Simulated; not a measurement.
# Cl, a composed functional: a self-consistent calculation at fixed positions

Program: an electronic-structure code (development build), plane waves with its own PAW datasets. The system is an isolated atom, molecule or cluster in a periodic box.

## Input

Lengths are in Å, energies in eV and positions fractional. Keys for the starting density, mixing and convergence are left out.

```yaml
crystal:
  lattice:
    - [11.347096, 0.0, 0.0]
    - [0.0, 11.70186, 0.0]
    - [0.0, 0.0, 10.769171]
  atoms:
    - { symbol: Cl, position: [0.392301, 0.936155, 0.76849] }
kpoints:
  mp_grid: { grid: [1, 1, 1], shift: [0.0, 0.0, 0.0] }
magnetization:
  spin_polarized: false
scf:
  occupations: { method: fermi_dirac }
  lower_state_search: "off"
hamiltonian:
  pseudopotentials: { kind: paw }
  xc:
    exchange: { pbe: { weight: 1.0, kappa: 0.491, mu: 0.2009 } }
    correlation: pbe
basis:
  ecutwfc: 420
```

## Result

- Free energy: -1070.1636 eV per cell, -1070.1636 eV per atom (its zero depends on the PAW datasets)
- Energy extrapolated to zero smearing: -1070.0284 eV per cell
- Valence electrons: 7
- k-points at the start of the run: 1
- Spin: not polarised

Electrons near each atom are the smooth valence density's integral over a sphere (radii in Å: Cl 1.28). The spheres may overlap, only waves up to 11 Å⁻¹ are summed, and the values aren't ionic charges.

| Atom | Electrons |
|---|---|
| Cl 1 | 5.81 |

Long-wave Fourier components of the smooth valence density, as its integral over the cell times exp(-iG·r), in electrons:

| h k l | d, Å | Re | Im |
|---|---|---|---|
| 0 1 0 | 11.702 | 6.13 | 2.60 |
| 1 0 0 | 11.347 | -5.18 | -4.16 |
| 0 0 1 | 10.769 | 0.77 | 6.56 |
| 1 1 0 | 8.146 | -2.99 | -5.56 |
| 1 -1 0 | 8.146 | -6.08 | -1.72 |
| 0 1 1 | 7.924 | -1.77 | 6.03 |
| 0 1 -1 | 7.924 | 3.11 | -5.46 |
| 1 0 1 | 7.811 | 3.33 | -5.30 |
| 1 0 -1 | 7.811 | -4.46 | 4.40 |
| 1 1 1 | 6.497 | 4.89 | -3.41 |
| 1 1 -1 | 6.497 | -5.54 | 2.19 |
| 1 -1 1 | 6.497 | 0.95 | -5.89 |
| 1 -1 -1 | 6.497 | -2.28 | 5.51 |
| 0 2 0 | 5.851 | 4.00 | 4.13 |

This state isn't known to be the ground state.
